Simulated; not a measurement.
# Si2Zn2S7Li4, PBE: a self-consistent calculation at fixed positions

Program: an electronic-structure code (development build), plane waves with its own PAW datasets. The cell is a crystal's, with a point defect. It was generated, and needn't be a real material.

## Input

Lengths are in Å, energies in eV and positions fractional. Keys for the starting density, mixing and convergence are left out.

```yaml
crystal:
  lattice:
    - [6.360464, 0.001155, 0.007308]
    - [0.001213, 6.677242, 0.022881]
    - [-0.088721, 0.027438, 7.976205]
  atoms:
    - { symbol: Si, position: [0.819028, 0.316155, 0.020153] }
    - { symbol: Si, position: [0.312405, 0.680299, 0.52644] }
    - { symbol: Zn, position: [0.3115, 0.178556, 0.766088] }
    - { symbol: Zn, position: [0.813687, 0.826419, 0.267491] }
    - { symbol: S, position: [0.169993, 0.311751, 0.015457] }
    - { symbol: S, position: [0.677078, 0.682207, 0.510334] }
    - { symbol: S, position: [0.180225, 0.820489, 0.281685] }
    - { symbol: S, position: [0.689275, 0.648043, 0.023787] }
    - { symbol: S, position: [0.19892, 0.350434, 0.533279] }
    - { symbol: S, position: [0.696186, 0.156348, 0.255263] }
    - { symbol: S, position: [0.192777, 0.845911, 0.758892] }
    - { symbol: Li, position: [0.308522, 0.173242, 0.28653] }
    - { symbol: Li, position: [0.806444, 0.824041, 0.787803] }
    - { symbol: Li, position: [0.31098, 0.668715, 0.993274] }
    - { symbol: Li, position: [0.818971, 0.329821, 0.492562] }
kpoints:
  mp_grid: { grid: [3, 3, 3], shift: [0.5, 0.5, 0.0] }
magnetization:
  spin_polarized: false
scf:
  occupations: { method: fermi_dirac }
  lower_state_search: "off"
hamiltonian:
  pseudopotentials: { kind: paw }
  xc: pbe
basis:
  ecutwfc: 420
```

## Result

- Free energy: -15054.8742 eV per cell, -1003.6583 eV per atom (its zero depends on the PAW datasets)
- Energy extrapolated to zero smearing: -15054.8714 eV per cell
- Valence electrons: 86
- k-points at the start of the run: 14
- Spin: not polarised

Electrons near each atom are the smooth valence density's integral over a sphere (radii in Å: Si 1.40, Zn 1.40, S 1.32, Li 1.40). The spheres may overlap, only waves up to 11 Å⁻¹ are summed, and the values aren't ionic charges.

| Atom | Electrons |
|---|---|
| Si 1 | 3.21 |
| Si 2 | 3.28 |
| Zn 3 | 11.22 |
| Zn 4 | 11.39 |
| S 5 | 5.39 |
| S 6 | 5.34 |
| S 7 | 5.33 |
| S 8 | 5.35 |
| S 9 | 5.37 |
| S 10 | 5.40 |
| S 11 | 5.36 |
| Li 12 | 2.78 |
| Li 13 | 2.68 |
| Li 14 | 2.78 |
| Li 15 | 2.69 |

Long-wave Fourier components of the smooth valence density, as its integral over the cell times exp(-iG·r), in electrons:

| h k l | d, Å | Re | Im |
|---|---|---|---|
| 0 0 1 | 7.976 | -0.77 | -5.14 |
| 0 1 0 | 6.677 | 4.90 | 4.23 |
| 1 0 0 | 6.360 | 2.44 | -4.52 |
| 0 1 1 | 5.137 | 10.2 | -5.38 |
| 0 1 -1 | 5.103 | -10.9 | -0.46 |
| 1 0 -1 | 4.997 | -20.3 | 4.97 |
| 1 0 1 | 4.949 | 21.0 | -5.21 |
| 1 1 0 | 4.606 | -15.2 | 1.61 |
| 1 -1 0 | 4.604 | 17.4 | -4.73 |
| 1 -1 -1 | 4.008 | -6.04 | -2.00 |
| 1 1 -1 | 3.993 | -9.61 | 3.35 |
| 0 0 2 | 3.988 | -11.3 | 3.75 |
| 1 1 1 | 3.985 | 9.10 | -7.04 |
| 1 -1 1 | 3.967 | 6.81 | 0.87 |

This state isn't known to be the ground state.
